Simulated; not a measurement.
# O8Pt6Bi2, r2SCAN: a self-consistent calculation at fixed positions

Program: an electronic-structure code (development build), plane waves with its own PAW datasets. The cell is a known structure type with other elements put in, then strained and with its atoms displaced. It was generated, and needn't be a real material.

## Input

Lengths are in Å, energies in eV and positions fractional. Keys for the starting density, mixing and convergence are left out.

```yaml
crystal:
  lattice:
    - [5.689393, -0.063929, -0.004136]
    - [-1.613275, 5.643343, 0.071212]
    - [-0.74656, -1.548871, 6.397999]
  atoms:
    - { symbol: O, position: [0.023672, 0.10217, 0.219036] }
    - { symbol: O, position: [0.980481, 0.913319, 0.754333] }
    - { symbol: Pt, position: [0.174394, 0.76922, 0.174452] }
    - { symbol: Pt, position: [0.838642, 0.230894, 0.844807] }
    - { symbol: O, position: [0.180675, 0.563084, 0.438957] }
    - { symbol: O, position: [0.822015, 0.426935, 0.572263] }
    - { symbol: O, position: [0.761546, 0.465186, 0.151718] }
    - { symbol: O, position: [0.258295, 0.537599, 0.847352] }
    - { symbol: Bi, position: [0.845608, 0.289429, 0.316603] }
    - { symbol: Bi, position: [0.137774, 0.69289, 0.687964] }
    - { symbol: Pt, position: [0.351474, 0.215828, 0.529715] }
    - { symbol: Pt, position: [0.644492, 0.757468, 0.455368] }
    - { symbol: O, position: [0.564864, 0.076376, 0.278286] }
    - { symbol: O, position: [0.437727, 0.933606, 0.719485] }
    - { symbol: Pt, position: [0.32431, 0.242349, 0.039151] }
    - { symbol: Pt, position: [0.689756, 0.763456, 0.979673] }
kpoints:
  mp_grid: { grid: [4, 4, 3], shift: [0.0, 0.0, 0.0] }
magnetization:
  spin_polarized: false
scf:
  occupations: { method: fermi_dirac }
  lower_state_search: "off"
hamiltonian:
  pseudopotentials: { kind: paw }
  xc: r2scan
basis:
  ecutwfc: 500
```

## Result

- Free energy: -104548.2227 eV per cell, -6534.2639 eV per atom (its zero depends on the PAW datasets)
- Energy extrapolated to zero smearing: -104547.8879 eV per cell
- Valence electrons: 186
- k-points at the start of the run: 26
- Spin: not polarised

Electrons near each atom are the smooth valence density's integral over a sphere (radii in Å: O 0.95, Pt 1.40, Bi 1.40). The spheres may overlap, only waves up to 11 Å⁻¹ are summed, and the values aren't ionic charges.

| Atom | Electrons |
|---|---|
| O 1 | 5.83 |
| O 2 | 5.81 |
| Pt 3 | 16.71 |
| Pt 4 | 16.73 |
| O 5 | 6.00 |
| O 6 | 6.02 |
| O 7 | 5.86 |
| O 8 | 5.88 |
| Bi 9 | 15.50 |
| Bi 10 | 15.23 |
| Pt 11 | 16.65 |
| Pt 12 | 16.64 |
| O 13 | 5.97 |
| O 14 | 5.75 |
| Pt 15 | 16.66 |
| Pt 16 | 16.64 |

Long-wave Fourier components of the smooth valence density, as its integral over the cell times exp(-iG·r), in electrons:

| h k l | d, Å | Re | Im |
|---|---|---|---|
| 0 0 1 | 6.416 | 2.01 | -3.67 |
| 0 1 0 | 5.482 | 0.92 | -1.01 |
| 1 0 0 | 5.371 | 3.95 | 0.31 |
| 0 1 -1 | 4.724 | 8.58 | -0.43 |
| 1 -1 0 | 4.628 | -9.50 | -0.54 |
| 1 0 -1 | 4.521 | 3.93 | -1.01 |
| 1 -1 1 | 3.828 | 2.85 | 1.27 |
| 1 0 1 | 3.807 | 7.80 | 4.22 |
| 0 1 1 | 3.771 | 0.76 | -1.46 |
| 1 -1 -1 | 3.683 | 15.8 | 3.30 |
| 1 1 0 | 3.348 | -8.33 | -0.76 |
| 1 1 -1 | 3.320 | 17.5 | 0.79 |
| 0 0 2 | 3.208 | 5.02 | -0.97 |
| 0 1 -2 | 3.087 | -19.1 | -0.98 |

This state isn't known to be the ground state.
